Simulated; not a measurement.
# Nb2P2S2, revPBE: a self-consistent calculation at fixed positions

Program: an electronic-structure code (development build), plane waves with its own PAW datasets. The cell matches entry 4343765 of the Crystallography Open Database, at 1.021 times its volume per atom.

## Input

Lengths are in Å, energies in eV and positions fractional. Keys for the starting density, mixing and convergence are left out.

```yaml
crystal:
  lattice:
    - [0.0, 0.0, 4.757154]
    - [3.461396, 0.0, 0.0]
    - [1.730698, 5.980422, -2.378577]
  atoms:
    - { symbol: Nb, position: [0.6232, 0.8768, 0.2464] }
    - { symbol: Nb, position: [0.3768, 0.1232, 0.7536] }
    - { symbol: P, position: [0.235, 0.5, 0.0] }
    - { symbol: P, position: [0.765, 0.5, 0.0] }
    - { symbol: S, position: [0.212, 0.788, 0.424] }
    - { symbol: S, position: [0.788, 0.212, 0.576] }
kpoints:
  mp_grid: { grid: [4, 5, 3], shift: [0.0, 0.5, 0.5] }
magnetization:
  spin_polarized: false
scf:
  occupations: { method: fermi_dirac, width: 0.0123 }
  lower_state_search: "off"
hamiltonian:
  pseudopotentials: { kind: paw }
  xc: revpbe
basis:
  ecutwfc: 420
```

## Result

- Free energy: -12444.3280 eV per cell, -2074.0547 eV per atom (its zero depends on the PAW datasets)
- Energy extrapolated to zero smearing: -12444.3263 eV per cell
- Valence electrons: 48
- k-points at the start of the run: 31
- Spin: not polarised

Electrons near each atom are the smooth valence density's integral over a sphere (radii in Å: Nb 1.40, P 1.39, S 1.32). The spheres may overlap, only waves up to 11 Å⁻¹ are summed, and the values aren't ionic charges.

| Atom | Electrons |
|---|---|
| Nb 1 | 11.40 |
| Nb 2 | 11.40 |
| P 3 | 4.89 |
| P 4 | 4.89 |
| S 5 | 5.43 |
| S 6 | 5.43 |

Long-wave Fourier components of the smooth valence density, as its integral over the cell times exp(-iG·r), in electrons:

| h k l | d, Å | Re | Im |
|---|---|---|---|
| 0 0 1 | 5.980 | -0.44 | 0.00 |
| 1 0 0 | 4.420 | -10.9 | 0.00 |
| 1 0 -1 | 4.420 | -10.9 | 0.00 |
| 0 1 0 | 3.325 | 7.89 | 0.00 |
| 0 1 1 | 3.325 | 7.89 | 0.00 |
| 1 0 1 | 3.056 | 6.01 | 0.00 |
| 1 0 -2 | 3.056 | 6.01 | 0.00 |
| 0 0 2 | 2.990 | -6.81 | 0.00 |
| 1 1 0 | 2.799 | -8.12 | 0.00 |
| 1 -1 -1 | 2.799 | -8.12 | 0.00 |
| 0 1 2 | 2.614 | -12.7 | 0.00 |
| 0 1 -1 | 2.614 | -12.7 | 0.00 |
| 1 1 1 | 2.535 | -3.74 | 0.00 |
| 1 1 -1 | 2.535 | -3.74 | 0.00 |

This state isn't known to be the ground state.
